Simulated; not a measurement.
# Sb3B2O, PBE: a self-consistent calculation at fixed positions

Program: an electronic-structure code (development build), plane waves with its own PAW datasets. The cell is a known structure type with other elements put in, then strained and with its atoms displaced. It was generated, and needn't be a real material.

## Input

Lengths are in Å, energies in eV and positions fractional. Keys for the starting density, mixing and convergence are left out.

```yaml
crystal:
  lattice:
    - [5.821016, 0.006325, 0.007644]
    - [-2.905031, 5.03406, -0.00692]
    - [0.004304, -0.002015, 3.2873]
  atoms:
    - { symbol: Sb, position: [0.003669, 0.496704, 0.502301] }
    - { symbol: Sb, position: [0.508092, 0.00338, 0.510598] }
    - { symbol: Sb, position: [0.498881, 0.495524, 0.484695] }
    - { symbol: B, position: [0.329338, 0.665363, 0.016765] }
    - { symbol: B, position: [0.663438, 0.340075, 0.998877] }
    - { symbol: O, position: [0.997165, 0.999887, 0.997846] }
kpoints:
  mp_grid: { grid: [4, 4, 6], shift: [0.0, 0.0, 0.0] }
magnetization:
  spin_polarized: false
scf:
  occupations: { method: fermi_dirac }
  lower_state_search: "off"
hamiltonian:
  pseudopotentials: { kind: paw }
  xc: pbe
basis:
  ecutwfc: 420
```

## Result

- Free energy: -20322.3471 eV per cell, -3387.0579 eV per atom (its zero depends on the PAW datasets)
- Energy extrapolated to zero smearing: -20322.2978 eV per cell
- Valence electrons: 57
- k-points at the start of the run: 52
- Spin: not polarised

Electrons near each atom are the smooth valence density's integral over a sphere (radii in Å: Sb 1.40, B 1.15, O 0.95). The spheres may overlap, only waves up to 11 Å⁻¹ are summed, and the values aren't ionic charges.

| Atom | Electrons |
|---|---|
| Sb 1 | 13.32 |
| Sb 2 | 13.30 |
| Sb 3 | 13.35 |
| B 4 | 2.94 |
| B 5 | 2.95 |
| O 6 | 5.29 |

Long-wave Fourier components of the smooth valence density, as its integral over the cell times exp(-iG·r), in electrons:

| h k l | d, Å | Re | Im |
|---|---|---|---|
| 1 0 0 | 5.045 | -8.68 | 0.30 |
| 0 1 0 | 5.037 | -8.80 | -0.79 |
| 1 -1 0 | 5.035 | -8.59 | 0.63 |
| 0 0 1 | 3.287 | -20.4 | -0.24 |
| 1 1 0 | 2.912 | -1.40 | 1.04 |
| 2 -1 0 | 2.910 | -1.44 | 0.33 |
| 1 -2 0 | 2.906 | -1.43 | 0.16 |
| 1 -1 1 | 2.756 | 11.3 | -1.74 |
| 1 0 1 | 2.756 | 11.0 | 0.36 |
| 0 1 -1 | 2.755 | 11.0 | -0.74 |
| 1 0 -1 | 2.752 | 11.3 | -0.60 |
| 0 1 1 | 2.751 | 11.2 | 1.92 |
| 1 -1 -1 | 2.749 | 11.2 | 0.90 |
| 2 0 0 | 2.522 | 25.5 | -0.93 |

This state isn't known to be the ground state.
